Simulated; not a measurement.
# Ag2Ga2Se4, PBE: a self-consistent calculation at fixed positions

Program: an electronic-structure code (development build), plane waves with its own PAW datasets. The cell is strained, with displaced atoms. It was generated, and needn't be a real material.

## Input

Lengths are in Å, energies in eV and positions fractional. Keys for the starting density, mixing and convergence are left out.

```yaml
crystal:
  lattice:
    - [-0.112761, 5.964879, 0.209513]
    - [6.353426, -0.112761, -0.079973]
    - [3.193169, 2.735242, -5.488797]
  atoms:
    - { symbol: Ag, position: [0.994984, 0.011292, 0.983811] }
    - { symbol: Ag, position: [0.768993, 0.311223, 0.478165] }
    - { symbol: Ga, position: [0.528495, 0.506942, 0.977894] }
    - { symbol: Ga, position: [0.233, 0.752247, 0.495698] }
    - { symbol: Se, position: [0.399851, 0.370792, 0.772594] }
    - { symbol: Se, position: [0.58822, 0.11189, 0.286791] }
    - { symbol: Se, position: [0.833163, 0.87017, 0.783631] }
    - { symbol: Se, position: [0.179929, 0.684032, 0.242775] }
kpoints:
  mp_grid: { grid: [4, 4, 3], shift: [0.5, 0.0, 0.5] }
magnetization:
  spin_polarized: false
scf:
  occupations: { method: fermi_dirac }
  lower_state_search: "off"
hamiltonian:
  pseudopotentials: { kind: paw }
  xc: pbe
basis:
  ecutwfc: 420
```

## Result

- Free energy: -44625.1846 eV per cell, -5578.1481 eV per atom (its zero depends on the PAW datasets)
- Energy extrapolated to zero smearing: -44625.1831 eV per cell
- Valence electrons: 128
- k-points at the start of the run: 24
- Spin: not polarised

Electrons near each atom are the smooth valence density's integral over a sphere (radii in Å: Ag 1.40, Ga 1.40, Se 1.40). The spheres may overlap, only waves up to 11 Å⁻¹ are summed, and the values aren't ionic charges.

| Atom | Electrons |
|---|---|
| Ag 1 | 18.08 |
| Ag 2 | 18.01 |
| Ga 3 | 12.05 |
| Ga 4 | 12.12 |
| Se 5 | 15.06 |
| Se 6 | 15.01 |
| Se 7 | 15.08 |
| Se 8 | 15.24 |

Long-wave Fourier components of the smooth valence density, as the integral over the cell of the density times exp(-iG·r), in electrons:

| h k l | d, Å | Re | Im |
|---|---|---|---|
| 0 1 1 | 5.566 | 11.6 | 2.67 |
| 0 0 1 | 5.542 | 2.29 | 0.55 |
| 0 1 0 | 5.454 | 4.24 | -0.94 |
| 1 0 0 | 5.400 | -1.68 | 6.36 |
| 1 0 1 | 5.099 | -2.37 | -2.31 |
| 1 -1 0 | 4.421 | 0.00 | -6.87 |
| 1 1 1 | 4.267 | -1.33 | -0.28 |
| 1 -1 -1 | 3.576 | 56.2 | -46.1 |
| 1 1 0 | 3.437 | 47.0 | 34.7 |
| 1 -1 1 | 3.347 | 48.3 | 55.3 |
| 1 1 2 | 3.328 | 30.6 | -41.9 |
| 1 0 -1 | 3.240 | 10.1 | -3.29 |
| 0 1 2 | 3.227 | 2.59 | -2.56 |
| 0 2 1 | 3.174 | -0.07 | 2.93 |

This state isn't known to be the ground state.
